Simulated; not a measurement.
# Cs2Y2Cd2Se6, r2SCAN: a self-consistent calculation at fixed positions

Program: an electronic-structure code (development build), plane waves with its own PAW datasets. The cell is disordered. It was generated, and needn't be a real material.

## Input

Lengths are in Å, energies in eV and positions fractional. Keys for the starting density, mixing and convergence are left out.

```yaml
crystal:
  lattice:
    - [7.989687, 0.919026, 0.539539]
    - [-0.834668, 6.54715, 0.159141]
    - [0.890076, 2.036502, 7.771173]
  atoms:
    - { symbol: Cs, position: [0.194263, 0.947682, 0.96325] }
    - { symbol: Cs, position: [0.783882, 0.783262, 0.746856] }
    - { symbol: "Y", position: [0.086085, 0.190964, 0.365352] }
    - { symbol: "Y", position: [0.593448, 0.328306, 0.599979] }
    - { symbol: Cd, position: [0.197583, 0.650451, 0.413527] }
    - { symbol: Cd, position: [0.538158, 0.757366, 0.176892] }
    - { symbol: Se, position: [0.883492, 0.599902, 0.297611] }
    - { symbol: Se, position: [0.760745, 0.977537, 0.308293] }
    - { symbol: Se, position: [0.015814, 0.448851, 0.007781] }
    - { symbol: Se, position: [0.429252, 0.01337, 0.438061] }
    - { symbol: Se, position: [0.006623, 0.344969, 0.707806] }
    - { symbol: Se, position: [0.681099, 0.369095, 0.158994] }
kpoints:
  mp_grid: { grid: [3, 3, 3], shift: [0.5, 0.5, 0.0] }
magnetization:
  spin_polarized: false
scf:
  occupations: { method: fermi_dirac }
  lower_state_search: "off"
hamiltonian:
  pseudopotentials: { kind: paw }
  xc: r2scan
basis:
  ecutwfc: 500
```

## Result

- Free energy: -68499.8066 eV per cell, -5708.3172 eV per atom (its zero depends on the PAW datasets)
- Energy extrapolated to zero smearing: -68499.6765 eV per cell
- Valence electrons: 176
- k-points at the start of the run: 14
- Spin: not polarised

Electrons near each atom are the smooth valence density's integral over a sphere (radii in Å: Cs 1.40, Y 1.40, Cd 1.40, Se 1.40). The spheres may overlap, only waves up to 11 Å⁻¹ are summed, and the values aren't ionic charges.

| Atom | Electrons |
|---|---|
| Cs 1 | 6.69 |
| Cs 2 | 6.69 |
| Y 3 | 8.67 |
| Y 4 | 8.62 |
| Cd 5 | 18.67 |
| Cd 6 | 18.67 |
| Se 7 | 14.96 |
| Se 8 | 14.97 |
| Se 9 | 14.93 |
| Se 10 | 14.94 |
| Se 11 | 14.95 |
| Se 12 | 14.87 |

Long-wave Fourier components of the smooth valence density, as its integral over the cell times exp(-iG·r), in electrons:

| h k l | d, Å | Re | Im |
|---|---|---|---|
| 1 0 0 | 7.876 | 14.7 | 17.4 |
| 0 0 1 | 7.629 | -19.0 | -51.7 |
| 0 1 0 | 6.362 | -17.6 | 7.55 |
| 1 0 1 | 6.174 | 21.9 | 29.9 |
| 0 1 1 | 5.689 | 11.6 | -4.17 |
| 1 -1 0 | 5.119 | -38.9 | 10.8 |
| 1 0 -1 | 4.977 | -9.90 | -3.70 |
| 1 1 1 | 4.845 | 0.67 | -23.1 |
| 1 1 0 | 4.796 | -26.9 | -19.3 |
| 1 -1 -1 | 4.410 | 7.20 | -5.95 |
| 0 1 -1 | 4.349 | -40.5 | 2.03 |
| 1 -1 1 | 4.107 | 10.5 | 9.99 |
| 2 0 0 | 3.938 | 13.2 | -18.7 |
| 2 0 1 | 3.848 | 7.52 | 3.66 |

This state isn't known to be the ground state.
